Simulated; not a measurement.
# HgSnCu2S4, a composed functional: a self-consistent calculation at fixed positions

Program: an electronic-structure code (development build), plane waves with its own PAW datasets. The cell is strained, with displaced atoms. It was generated, and needn't be a real material.

## Input

Lengths are in Å, energies in eV and positions fractional. Keys for the starting density, mixing and convergence are left out.

```yaml
crystal:
  lattice:
    - [-0.004184, 5.518494, 0.010557]
    - [5.55769, -0.004184, 0.002647]
    - [2.774177, 2.746881, -5.361408]
  atoms:
    - { symbol: Hg, position: [0.021058, 0.971626, 0.031124] }
    - { symbol: Sn, position: [0.489623, 0.486588, 0.040175] }
    - { symbol: Cu, position: [0.230472, 0.762962, 0.477062] }
    - { symbol: Cu, position: [0.788487, 0.232062, 0.491219] }
    - { symbol: S, position: [0.629176, 0.65405, 0.240404] }
    - { symbol: S, position: [0.34695, 0.866304, 0.780841] }
    - { symbol: S, position: [0.20533, 0.122701, 0.267387] }
    - { symbol: S, position: [0.843164, 0.399204, 0.740076] }
kpoints:
  mp_grid: { grid: [4, 4, 4], shift: [0.0, 0.5, 0.0] }
magnetization:
  spin_polarized: false
scf:
  occupations: { method: cold, width: 0.0816 }
  lower_state_search: "off"
hamiltonian:
  pseudopotentials: { kind: paw }
  xc: { exchange: { pbe: 0.27, rpbe: 0.73 }, correlation: pbesol }
basis:
  ecutwfc: 420
```

## Result

- Free energy: -36776.2579 eV per cell, -4597.0322 eV per atom (its zero depends on the PAW datasets)
- Energy extrapolated to zero smearing: -36776.2579 eV per cell
- Valence electrons: 96
- k-points at the start of the run: 32
- Spin: not polarised

Electrons near each atom are the smooth valence density's integral over a sphere (radii in Å: Hg 1.40, Sn 1.40, Cu 1.40, S 1.32). The spheres may overlap, only waves up to 11 Å⁻¹ are summed, and the values aren't ionic charges.

| Atom | Electrons |
|---|---|
| Hg 1 | 18.93 |
| Sn 2 | 12.80 |
| Cu 3 | 18.95 |
| Cu 4 | 18.38 |
| S 5 | 5.64 |
| S 6 | 5.61 |
| S 7 | 6.06 |
| S 8 | 5.43 |

Long-wave Fourier components of the smooth valence density, as its integral over the cell times exp(-iG·r), in electrons:

| h k l | d, Å | Re | Im |
|---|---|---|---|
| 0 0 1 | 5.368 | -6.38 | -9.52 |
| 0 1 0 | 4.938 | 8.62 | 3.27 |
| 0 1 1 | 4.934 | 4.14 | 1.39 |
| 1 0 0 | 4.916 | 9.60 | -4.20 |
| 1 0 1 | 4.900 | -4.97 | -2.06 |
| 1 -1 0 | 3.919 | -7.24 | -5.45 |
| 1 1 1 | 3.913 | -6.82 | -1.76 |
| 1 -1 -1 | 3.168 | 48.9 | 6.52 |
| 1 1 0 | 3.167 | 49.9 | -10.6 |
| 1 -1 1 | 3.162 | 47.6 | -18.5 |
| 1 1 2 | 3.157 | 51.2 | 7.97 |
| 0 1 -1 | 3.010 | 0.12 | 3.86 |
| 1 0 -1 | 3.008 | 1.00 | -2.39 |
| 0 1 2 | 3.007 | 4.93 | 1.62 |

This state isn't known to be the ground state.
